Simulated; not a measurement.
# GeBaNa2Se4, HSE06: a self-consistent calculation at fixed positions

Program: an electronic-structure code (development build), plane waves with its own PAW datasets. The cell is a known structure type with other elements put in, at an estimated volume. It was generated, and needn't be a real material.

## Input

Lengths are in Å, energies in eV and positions fractional. Keys for the starting density, mixing and convergence are left out.

```yaml
crystal:
  lattice:
    - [-3.518395, 3.620587, 4.1141]
    - [3.518395, -3.620587, 4.1141]
    - [3.518395, 3.620587, -4.1141]
  atoms:
    - { symbol: Ge, position: [0.5, 0.5, 0.0] }
    - { symbol: Ba, position: [0.0, 0.0, 0.0] }
    - { symbol: Na, position: [0.7092, 0.2092, 0.5] }
    - { symbol: Na, position: [0.2908, 0.7908, 0.5] }
    - { symbol: Se, position: [0.85125, 0.85325, 0.384] }
    - { symbol: Se, position: [0.46925, 0.46725, 0.616] }
    - { symbol: Se, position: [0.14875, 0.53275, 0.002] }
    - { symbol: Se, position: [0.53075, 0.14675, 0.998] }
kpoints:
  mp_grid: { grid: [2, 2, 2], shift: [0, 0, 0] }
magnetization:
  spin_polarized: false
scf:
  occupations: { method: fermi_dirac, width: 0.0198 }
hamiltonian:
  pseudopotentials: { kind: paw }
  xc: hse06
basis:
  ecutwfc: 420
```

## Result

The hybrid ran on the mesh above. Its free energy and density were then corrected to a 4×4×4 mesh, by adding the change that a PBE run showed between the two meshes.

- Free energy: -35114.6683 eV per cell, -4389.3335 eV per atom (its zero depends on the PAW datasets)
- Valence electrons: 106
- k-points at the start of the run: 5
- Spin: not polarised

Electrons near each atom are the smooth valence density's integral over a sphere (radii in Å: Ge 1.40, Ba 1.40, Na 1.40, Se 1.40). The spheres may overlap, only waves up to 11 Å⁻¹ are summed, and the values aren't ionic charges.

| Atom | Electrons |
|---|---|
| Ge 1 | 13.18 |
| Ba 2 | 7.30 |
| Na 3 | 8.45 |
| Na 4 | 8.45 |
| Se 5 | 15.15 |
| Se 6 | 15.15 |
| Se 7 | 15.15 |
| Se 8 | 15.15 |

Long-wave Fourier components of the smooth valence density, as the integral over the cell of the density times exp(-iG·r), in electrons:

| h k l | d, Å | Re | Im |
|---|---|---|---|
| 0 1 -1 | 5.436 | -20.2 | 0.00 |
| 1 0 0 | 5.436 | -20.2 | 0.00 |
| 0 1 0 | 5.348 | -11.9 | 0.00 |
| 1 0 -1 | 5.348 | -11.9 | 0.00 |
| 0 0 1 | 5.046 | 9.66 | 0.00 |
| 1 -1 0 | 5.046 | 9.66 | 0.00 |
| 1 1 -1 | 4.114 | -18.8 | 0.00 |
| 1 -1 1 | 3.621 | -6.67 | 0.00 |
| 1 -1 -1 | 3.518 | -7.46 | 0.00 |
| 0 2 -1 | 3.189 | 23.1 | -35.9 |
| 1 1 0 | 3.189 | 23.1 | 35.9 |
| 1 1 -2 | 3.189 | 23.1 | 35.9 |
| 2 0 -1 | 3.189 | 23.1 | -35.9 |
| 0 1 -2 | 2.998 | 3.30 | -23.5 |

This state isn't known to be the ground state.
